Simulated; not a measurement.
# Re4Sr2B4, a composed functional: a self-consistent calculation at fixed positions

Program: an electronic-structure code (development build), plane waves with its own PAW datasets. The cell is a known structure type with other elements put in, at an estimated volume. It was generated, and needn't be a real material.

## Input

Lengths are in Å, energies in eV and positions fractional. Keys for the starting density, mixing and convergence are left out.

```yaml
crystal:
  lattice:
    - [0.0, 4.742899, 3.022154]
    - [0.0, -4.742899, 3.022154]
    - [5.385277, 0.0, -3.022154]
  atoms:
    - { symbol: Re, position: [0.3699, 0.3699, 0.7398] }
    - { symbol: Re, position: [0.6301, 0.6301, 0.2602] }
    - { symbol: Re, position: [0.3801, 0.8801, 0.7602] }
    - { symbol: Re, position: [0.1199, 0.6199, 0.2398] }
    - { symbol: Sr, position: [0.0, 0.0, 0.0] }
    - { symbol: Sr, position: [0.75, 0.25, 0.5] }
    - { symbol: B, position: [0.328, 0.672, 0.0] }
    - { symbol: B, position: [0.672, 0.328, 0.0] }
    - { symbol: B, position: [0.422, 0.578, 0.5] }
    - { symbol: B, position: [0.078, 0.922, 0.5] }
kpoints:
  mp_grid: { grid: [2, 2, 2], shift: [0, 0, 0] }
magnetization:
  spin_polarized: false
scf:
  occupations: { method: cold, width: 0.0445 }
hamiltonian:
  pseudopotentials: { kind: paw }
  xc:
    exchange: pbe
    correlation: pbe
    exx: [{ coeff: 0.381, omega: 0.506 }, { coeff: 0.061 }]
basis:
  ecutwfc: 420
```

## Result

The hybrid ran on the mesh above. Its free energy and density were then corrected to a 4×4×4 mesh, by adding the change that a PBE run showed between the two meshes.

- Free energy: -51194.3834 eV per cell, -5119.4383 eV per atom (its zero depends on the PAW datasets)
- Valence electrons: 92
- k-points at the start of the run: 5
- Spin: not polarised

Electrons near each atom are the smooth valence density's integral over a sphere (radii in Å: Re 1.40, Sr 1.40, B 1.15). The spheres may overlap, only waves up to 11 Å⁻¹ are summed, and the values aren't ionic charges.

| Atom | Electrons |
|---|---|
| Re 1 | 14.07 |
| Re 2 | 14.07 |
| Re 3 | 14.07 |
| Re 4 | 14.07 |
| Sr 5 | 8.16 |
| Sr 6 | 8.16 |
| B 7 | 3.28 |
| B 8 | 3.28 |
| B 9 | 3.28 |
| B 10 | 3.28 |

Long-wave Fourier components of the smooth valence density, as its integral over the cell times exp(-iG·r), in electrons:

| h k l | d, Å | Re | Im |
|---|---|---|---|
| 0 1 0 | 4.607 | -10.9 | 10.9 |
| 0 1 -1 | 4.607 | -10.9 | -10.9 |
| 1 0 0 | 4.607 | -10.9 | -10.9 |
| 1 0 -1 | 4.607 | -10.9 | 10.9 |
| 1 -1 1 | 3.559 | 4.65 | 0.00 |
| 1 -1 -1 | 3.559 | 4.65 | 0.00 |
| 0 1 1 | 2.935 | 15.6 | 15.6 |
| 0 1 -2 | 2.935 | 15.6 | -15.6 |
| 1 0 1 | 2.935 | 15.6 | -15.6 |
| 1 0 -2 | 2.935 | 15.6 | 15.6 |
| 1 -2 0 | 2.712 | -3.56 | 3.56 |
| 1 -2 1 | 2.712 | -3.56 | -3.56 |
| 2 -1 0 | 2.712 | -3.56 | 3.56 |
| 2 -1 -1 | 2.712 | -3.56 | -3.56 |

This state isn't known to be the ground state.
